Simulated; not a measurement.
# Ga3H, r2SCAN: a self-consistent calculation at fixed positions

Program: an electronic-structure code (development build), plane waves with its own PAW datasets. The cell is a known structure type with other elements put in, at an estimated volume. It was generated, and needn't be a real material.

## Input

Lengths are in Å, energies in eV and positions fractional. Keys for the starting density, mixing and convergence are left out.

```yaml
crystal:
  lattice:
    - [0.0, 3.626605, 0.0]
    - [3.626605, 0.0, 0.0]
    - [1.813303, 1.813303, -4.179913]
  atoms:
    - { symbol: Ga, position: [0.5, 0.5, 0.0] }
    - { symbol: Ga, position: [0.75, 0.25, 0.5] }
    - { symbol: Ga, position: [0.25, 0.75, 0.5] }
    - { symbol: H, position: [0.0, 0.0, 0.0] }
kpoints:
  mp_grid: { grid: [5, 5, 4], shift: [0.0, 0.0, 0.5] }
magnetization:
  spin_polarized: false
scf:
  occupations: { method: fermi_dirac }
  lower_state_search: "off"
hamiltonian:
  pseudopotentials: { kind: paw }
  xc: r2scan
basis:
  ecutwfc: 500
```

## Result

- Free energy: -11384.4390 eV per cell, -2846.1097 eV per atom (its zero depends on the PAW datasets)
- Energy extrapolated to zero smearing: -11384.4059 eV per cell
- Valence electrons: 40
- k-points at the start of the run: 30
- Spin: not polarised

Electrons near each atom are the smooth valence density's integral over a sphere (radii in Å: Ga 1.40, H 0.66). The spheres may overlap, only waves up to 11 Å⁻¹ are summed, and the values aren't ionic charges.

| Atom | Electrons |
|---|---|
| Ga 1 | 11.95 |
| Ga 2 | 12.18 |
| Ga 3 | 12.18 |
| H 4 | 0.52 |

Long-wave Fourier components of the smooth valence density, as its integral over the cell times exp(-iG·r), in electrons:

| h k l | d, Å | Re | Im |
|---|---|---|---|
| 0 0 1 | 4.180 | -9.75 | 0.00 |
| 0 1 1 | 3.327 | -8.83 | 0.00 |
| 1 0 1 | 3.327 | -8.83 | 0.00 |
| 0 1 0 | 3.327 | -8.83 | 0.00 |
| 1 0 0 | 3.327 | -8.83 | 0.00 |
| 1 1 1 | 2.564 | -7.61 | 0.00 |
| 1 -1 0 | 2.564 | -7.62 | 0.00 |
| 0 1 2 | 2.210 | -6.93 | 0.00 |
| 0 1 -1 | 2.210 | -6.94 | 0.00 |
| 1 0 2 | 2.210 | -6.93 | 0.00 |
| 1 0 -1 | 2.210 | -6.94 | 0.00 |
| 1 1 2 | 2.186 | 22.7 | 0.00 |
| 1 -1 1 | 2.186 | 22.7 | 0.00 |
| 1 -1 -1 | 2.186 | 22.7 | 0.00 |

This state isn't known to be the ground state.
